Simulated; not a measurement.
# Ni2O8Cr4, PBE +U: a self-consistent calculation at fixed positions

Program: an electronic-structure code (development build), plane waves with its own PAW datasets. The cell matches entry 1536758 of the Crystallography Open Database, at 0.976 times its volume per atom.

## Input

Lengths are in Å, energies in eV and positions fractional. Keys for the starting density, mixing and convergence are left out.

```yaml
crystal:
  lattice:
    - [-2.85636762, 2.85636762, 4.21512583]
    - [2.85636762, -2.85636762, 4.21512583]
    - [2.85636762, 2.85636762, -4.21512583]
  atoms:
    - { symbol: Ni, position: [0.0, 0.0, 0.0], spin: -2.0 }
    - { symbol: Ni, position: [0.75, 0.25, 0.5], spin: -2.0 }
    - { symbol: O, position: [0.631, 0.392, 0.239], spin: 0.0 }
    - { symbol: O, position: [0.142, 0.403, 0.261], spin: 0.0 }
    - { symbol: O, position: [0.153, 0.392, 0.761], spin: 0.0 }
    - { symbol: O, position: [0.142, 0.881, 0.739], spin: 0.0 }
    - { symbol: O, position: [0.119, 0.858, 0.261], spin: 0.0 }
    - { symbol: O, position: [0.608, 0.369, 0.761], spin: 0.0 }
    - { symbol: O, position: [0.597, 0.858, 0.739], spin: 0.0 }
    - { symbol: O, position: [0.608, 0.847, 0.239], spin: 0.0 }
    - { symbol: Cr, position: [0.875, 0.625, 0.25], spin: 3.0 }
    - { symbol: Cr, position: [0.375, 0.625, 0.25], spin: 3.0 }
    - { symbol: Cr, position: [0.375, 0.625, 0.75], spin: 3.0 }
    - { symbol: Cr, position: [0.375, 0.125, 0.75], spin: 3.0 }
kpoints:
  mp_grid: { grid: [4, 4, 5], shift: [0.0, 0.0, 0.5] }
magnetization:
  spin_polarized: true
scf:
  occupations: { method: fermi_dirac, width: 0.0111 }
hamiltonian:
  pseudopotentials: { kind: paw }
  xc: pbe
  hubbard:
    projectors: all-electron-ortho-atomic
    sites:
      - { species: Cr, l: d, u_eff: 6.53 }
      - { species: Ni, l: d, u_eff: 4.13 }
basis:
  ecutwfc: 420
```

## Result

- Free energy: -29715.5467 eV per cell, -2122.5391 eV per atom (its zero depends on the PAW datasets)
- Energy extrapolated to zero smearing: -29715.5467 eV per cell
- Valence electrons: 140
- k-points at the start of the run: 42 (the crystal's symmetry wasn't imposed)
- Spin: collinear
- Total spin moment of the cell: about 8.0 μB

Electrons near each atom are the smooth valence density's integral over a sphere (radii in Å: Ni 1.38, O 0.95, Cr 1.40). The spheres may overlap, only waves up to 11 Å⁻¹ are summed, and the values aren't ionic charges. The spin moments are the program's own, from other spheres that don't overlap.

| Atom | Electrons | Spin moment, μB |
|---|---|---|
| Ni 1 | 18.00 | -1.59 |
| Ni 2 | 18.00 | -1.59 |
| O 3 | 5.83 | -0.10 |
| O 4 | 5.83 | -0.10 |
| O 5 | 5.83 | -0.10 |
| O 6 | 5.83 | -0.08 |
| O 7 | 5.83 | -0.10 |
| O 8 | 5.83 | -0.10 |
| O 9 | 5.83 | -0.10 |
| O 10 | 5.83 | -0.08 |
| Cr 11 | 14.21 | 2.48 |
| Cr 12 | 14.21 | 2.48 |
| Cr 13 | 14.21 | 2.48 |
| Cr 14 | 14.21 | 2.48 |

Long-wave Fourier components of the smooth valence density, as its integral over the cell times exp(-iG·r), in electrons:

| h k l | d, Å | Re | Im |
|---|---|---|---|
| 0 1 0 | 4.729 | -3.26 | 3.23 |
| 0 1 -1 | 4.729 | -3.24 | -3.24 |
| 1 0 0 | 4.729 | -3.24 | -3.24 |
| 1 0 -1 | 4.729 | -3.23 | 3.26 |
| 0 2 -1 | 2.917 | 27.0 | -0.04 |
| 1 1 0 | 2.917 | 27.0 | -0.04 |
| 1 1 -2 | 2.917 | 27.0 | 0.04 |
| 2 0 -1 | 2.917 | 27.0 | 0.04 |
| 1 -1 1 | 2.856 | 26.4 | 0.00 |
| 1 -1 -1 | 2.856 | 26.4 | 0.08 |
| 1 2 -2 | 2.522 | 21.1 | -21.1 |
| 1 2 -1 | 2.522 | 21.2 | 21.1 |
| 2 1 -2 | 2.522 | 21.1 | 21.2 |
| 2 1 -1 | 2.522 | 21.1 | -21.1 |

This state isn't known to be the ground state.
